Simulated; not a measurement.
# Be2Mg6Cl, PBE: a self-consistent calculation at fixed positions

Program: an electronic-structure code (development build), plane waves with its own PAW datasets. The cell is a crystal's, with a point defect. It was generated, and needn't be a real material.

## Input

Lengths are in Å, energies in eV and positions fractional. Keys for the starting density, mixing and convergence are left out.

```yaml
crystal:
  lattice:
    - [-2.040496, 6.775079, 4.354237]
    - [4.64609, 0.107291, 0.125522]
    - [2.255078, 2.244904, -4.222664]
  atoms:
    - { symbol: Be, position: [0.999064, 0.970593, 0.004565] }
    - { symbol: Be, position: [0.515826, 0.999867, 0.519809] }
    - { symbol: Mg, position: [0.242509, 0.502534, 0.249504] }
    - { symbol: Mg, position: [0.730962, 0.502231, 0.7359] }
    - { symbol: Mg, position: [0.096712, 0.701178, 0.667363] }
    - { symbol: Mg, position: [0.610313, 0.783318, 0.130422] }
    - { symbol: Mg, position: [0.387542, 0.28898, 0.843408] }
    - { symbol: Mg, position: [0.893537, 0.281656, 0.333338] }
    - { symbol: Cl, position: [0.440484, 0.827337, 0.830957] }
kpoints:
  mp_grid: { grid: [3, 4, 4], shift: [0.5, 0.0, 0.0] }
magnetization:
  spin_polarized: false
scf:
  occupations: { method: fermi_dirac }
  lower_state_search: "off"
hamiltonian:
  pseudopotentials: { kind: paw }
  xc: pbe
basis:
  ecutwfc: 420
```

## Result

- Free energy: -12801.5716 eV per cell, -1422.3968 eV per atom (its zero depends on the PAW datasets)
- Energy extrapolated to zero smearing: -12801.4947 eV per cell
- Valence electrons: 71
- k-points at the start of the run: 26
- Spin: not polarised

Electrons near each atom are the smooth valence density's integral over a sphere (radii in Å: Be 1.31, Mg 1.40, Cl 1.28). The spheres may overlap, only waves up to 11 Å⁻¹ are summed, and the values aren't ionic charges.

| Atom | Electrons |
|---|---|
| Be 1 | 1.28 |
| Be 2 | 2.46 |
| Mg 3 | 8.90 |
| Mg 4 | 8.90 |
| Mg 5 | 8.86 |
| Mg 6 | 9.58 |
| Mg 7 | 9.11 |
| Mg 8 | 8.81 |
| Cl 9 | 6.80 |

Long-wave Fourier components of the smooth valence density, as its integral over the cell times exp(-iG·r), in electrons:

| h k l | d, Å | Re | Im |
|---|---|---|---|
| 1 0 0 | 8.078 | -5.77 | -1.77 |
| 0 0 1 | 4.788 | 3.78 | 5.40 |
| 1 0 -1 | 4.312 | -16.0 | 4.42 |
| 0 1 0 | 4.180 | -16.1 | 4.40 |
| 2 0 0 | 4.039 | -2.90 | 0.53 |
| 0 1 1 | 4.026 | -0.98 | 1.74 |
| 1 -1 -1 | 3.995 | -18.4 | 3.04 |
| 1 -1 0 | 3.972 | -5.11 | 5.65 |
| 1 0 1 | 3.949 | -12.0 | -6.62 |
| 1 1 0 | 3.497 | -3.65 | -1.16 |
| 1 1 1 | 3.308 | -10.1 | 0.20 |
| 2 -1 -1 | 3.257 | 0.60 | -4.80 |
| 2 0 -1 | 3.252 | 1.66 | -2.97 |
| 2 -1 0 | 3.160 | -9.47 | -2.42 |

This state isn't known to be the ground state.
